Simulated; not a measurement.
# Ru4S8, PBE: a self-consistent calculation at fixed positions

Program: an electronic-structure code (development build), plane waves with its own PAW datasets. The cell matches entry 9014753 of the Crystallography Open Database, at 1.013 times its volume per atom.

## Input

Lengths are in Å, energies in eV and positions fractional. Keys for the starting density, mixing and convergence are left out.

```yaml
crystal:
  lattice:
    - [6.664048, 0.0, 0.0]
    - [0.0, 6.664048, 0.0]
    - [0.0, 0.0, 6.664048]
  atoms:
    - { symbol: Ru, position: [0.0, 0.0, 0.0] }
    - { symbol: Ru, position: [0.5, 0.0, 0.5] }
    - { symbol: Ru, position: [0.5, 0.5, 0.0] }
    - { symbol: Ru, position: [0.0, 0.5, 0.5] }
    - { symbol: S, position: [0.625, 0.625, 0.625] }
    - { symbol: S, position: [0.875, 0.375, 0.125] }
    - { symbol: S, position: [0.125, 0.875, 0.375] }
    - { symbol: S, position: [0.375, 0.125, 0.875] }
    - { symbol: S, position: [0.375, 0.375, 0.375] }
    - { symbol: S, position: [0.125, 0.625, 0.875] }
    - { symbol: S, position: [0.875, 0.125, 0.625] }
    - { symbol: S, position: [0.625, 0.875, 0.125] }
kpoints:
  mp_grid: { grid: [3, 3, 3], shift: [0.0, 0.0, 0.0] }
magnetization:
  spin_polarized: false
scf:
  occupations: { method: fermi_dirac }
  lower_state_search: "off"
hamiltonian:
  pseudopotentials: { kind: paw }
  xc: pbe
basis:
  ecutwfc: 420
```

## Result

- Free energy: -30723.0649 eV per cell, -2560.2554 eV per atom (its zero depends on the PAW datasets)
- Energy extrapolated to zero smearing: -30722.9542 eV per cell
- Valence electrons: 112
- k-points at the start of the run: 4
- Spin: not polarised

Electrons near each atom are the smooth valence density's integral over a sphere (radii in Å: Ru 1.40, S 1.32). The spheres may overlap, only waves up to 11 Å⁻¹ are summed, and the values aren't ionic charges.

| Atom | Electrons |
|---|---|
| Ru 1 | 14.48 |
| Ru 2 | 14.48 |
| Ru 3 | 14.48 |
| Ru 4 | 14.48 |
| S 5 | 4.93 |
| S 6 | 4.93 |
| S 7 | 4.93 |
| S 8 | 4.93 |
| S 9 | 4.93 |
| S 10 | 4.93 |
| S 11 | 4.93 |
| S 12 | 4.93 |

Long-wave Fourier components of the smooth valence density, as its integral over the cell times exp(-iG·r), in electrons:

| h k l | d, Å | Re | Im |
|---|---|---|---|
| 1 1 1 | 3.848 | 35.9 | 0.00 |
| 1 1 -1 | 3.848 | 35.9 | 0.00 |
| 1 -1 1 | 3.848 | 35.9 | 0.00 |
| 1 -1 -1 | 3.848 | 35.9 | 0.00 |
| 0 0 2 | 3.332 | 41.6 | 0.00 |
| 0 2 0 | 3.332 | 41.6 | 0.00 |
| 2 0 0 | 3.332 | 41.6 | 0.00 |
| 0 2 1 | 2.980 | 13.9 | 0.00 |
| 0 2 -1 | 2.980 | -13.9 | 0.00 |
| 1 0 2 | 2.980 | 13.9 | 0.00 |
| 1 0 -2 | 2.980 | -13.9 | 0.00 |
| 2 1 0 | 2.980 | 13.9 | 0.00 |
| 2 -1 0 | 2.980 | -13.9 | 0.00 |
| 1 1 2 | 2.721 | -8.29 | 0.00 |

This state isn't known to be the ground state.
